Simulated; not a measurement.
# Er4S4, LDA: a self-consistent calculation at fixed positions

Program: an electronic-structure code (development build), plane waves with its own PAW datasets. The cell is strained, with displaced atoms. It was generated, and needn't be a real material.

## Input

Lengths are in Å, energies in eV and positions fractional. Keys for the starting density, mixing and convergence are left out.

```yaml
crystal:
  lattice:
    - [-2.769938, 2.783743, 5.445032]
    - [2.772997, -2.572528, 5.340954]
    - [2.780027, 2.686695, 0.053568]
  atoms:
    - { symbol: Er, position: [0.992931, 0.000813, 0.976526] }
    - { symbol: Er, position: [0.992062, 0.497396, 0.525272] }
    - { symbol: Er, position: [0.503419, 0.013481, 0.490652] }
    - { symbol: Er, position: [0.476109, 0.491477, 0.999013] }
    - { symbol: S, position: [0.235636, 0.252135, 0.985217] }
    - { symbol: S, position: [0.253783, 0.761325, 0.541966] }
    - { symbol: S, position: [0.763331, 0.243498, 0.508262] }
    - { symbol: S, position: [0.739573, 0.742319, 0.007206] }
kpoints:
  mp_grid: { grid: [3, 3, 5], shift: [0.5, 0.0, 0.0] }
magnetization:
  spin_polarized: false
scf:
  occupations: { method: fermi_dirac }
  lower_state_search: "off"
hamiltonian:
  pseudopotentials: { kind: paw }
  xc: lda
basis:
  ecutwfc: 420
```

## Result

- Free energy: -50943.9475 eV per cell, -6367.9934 eV per atom (its zero depends on the PAW datasets)
- Energy extrapolated to zero smearing: -50942.9284 eV per cell
- Valence electrons: 112
- k-points at the start of the run: 23
- Spin: not polarised

Electrons near each atom are the smooth valence density's integral over a sphere (radii in Å: Er 1.40, S 1.32). The spheres may overlap, only waves up to 11 Å⁻¹ are summed, and the values aren't ionic charges.

| Atom | Electrons |
|---|---|
| Er 1 | 20.22 |
| Er 2 | 20.20 |
| Er 3 | 20.16 |
| Er 4 | 20.18 |
| S 5 | 5.56 |
| S 6 | 5.51 |
| S 7 | 5.55 |
| S 8 | 5.47 |

Long-wave Fourier components of the smooth valence density, as its integral over the cell times exp(-iG·r), in electrons:

| h k l | d, Å | Re | Im |
|---|---|---|---|
| 1 0 0 | 6.351 | 0.62 | -0.67 |
| 0 1 0 | 6.185 | 0.22 | -3.13 |
| 1 1 0 | 5.390 | -0.24 | 3.77 |
| 0 0 1 | 3.863 | 0.18 | 5.64 |
| 1 -1 0 | 3.851 | -0.04 | 1.59 |
| 0 1 1 | 3.344 | -1.05 | -0.34 |
| 1 0 -1 | 3.318 | -0.86 | -8.42 |
| 2 1 0 | 3.292 | 0.95 | -7.83 |
| 1 0 1 | 3.283 | 0.96 | 2.75 |
| 1 2 0 | 3.222 | 1.53 | 0.79 |
| 0 1 -1 | 3.213 | -0.54 | 1.85 |
| 1 1 1 | 3.183 | 48.3 | 4.49 |
| 2 0 0 | 3.175 | 48.0 | 6.41 |
| 1 1 -1 | 3.098 | 47.4 | 1.28 |

This state isn't known to be the ground state.
